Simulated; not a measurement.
# NO3, BLYP: a self-consistent calculation at fixed positions

Program: an electronic-structure code (development build), plane waves with its own PAW datasets. The system is an isolated atom, molecule or cluster in a periodic box.

## Input

Lengths are in Å, energies in eV and positions fractional. Keys for the starting density, mixing and convergence are left out.

```yaml
crystal:
  lattice:
    - [12.651111, 0.0, 0.0]
    - [0.0, 12.651111, 0.0]
    - [0.0, 0.0, 12.651111]
  atoms:
    - { symbol: "N", position: [0.5, 0.5, 0.5] }
    - { symbol: O, position: [0.597780592, 0.5, 0.5] }
    - { symbol: O, position: [0.451109704, 0.584680476, 0.5] }
    - { symbol: O, position: [0.451109704, 0.415319524, 0.5] }
kpoints:
  mp_grid: { grid: [1, 1, 1], shift: [0.0, 0.0, 0.0] }
magnetization:
  spin_polarized: false
scf:
  occupations: { method: fermi_dirac, width: 0.0298 }
  lower_state_search: "off"
hamiltonian:
  pseudopotentials: { kind: paw }
  xc: blyp
basis:
  ecutwfc: 420
```

## Result

- Free energy: -2085.6458 eV per cell, -521.4114 eV per atom (its zero depends on the PAW datasets)
- Energy extrapolated to zero smearing: -2085.6251 eV per cell
- Valence electrons: 23
- k-points at the start of the run: 1
- Spin: not polarised

Electrons near each atom are the smooth valence density's integral over a sphere (radii in Å: N 1.02, O 0.95). The spheres may overlap, only waves up to 11 Å⁻¹ are summed, and the values aren't ionic charges.

| Atom | Electrons |
|---|---|
| N 1 | 6.89 |
| O 2 | 5.87 |
| O 3 | 5.87 |
| O 4 | 5.87 |

Long-wave Fourier components of the smooth valence density, as its integral over the cell times exp(-iG·r), in electrons:

| h k l | d, Å | Re | Im |
|---|---|---|---|
| 0 0 1 | 12.651 | -22.5 | 0.00 |
| 0 1 0 | 12.651 | -20.8 | 0.00 |
| 1 0 0 | 12.651 | -20.8 | -0.17 |
| 0 1 1 | 8.946 | 20.3 | 0.00 |
| 0 1 -1 | 8.946 | 20.3 | 0.00 |
| 1 0 1 | 8.946 | 20.3 | 0.17 |
| 1 0 -1 | 8.946 | 20.3 | 0.17 |
| 1 1 0 | 8.946 | 18.8 | -0.32 |
| 1 -1 0 | 8.946 | 18.8 | -0.32 |
| 1 1 1 | 7.304 | -18.4 | 0.32 |
| 1 1 -1 | 7.304 | -18.4 | 0.32 |
| 1 -1 1 | 7.304 | -18.4 | 0.32 |
| 1 -1 -1 | 7.304 | -18.4 | 0.32 |
| 0 0 2 | 6.326 | 21.1 | 0.00 |

This state isn't known to be the ground state.
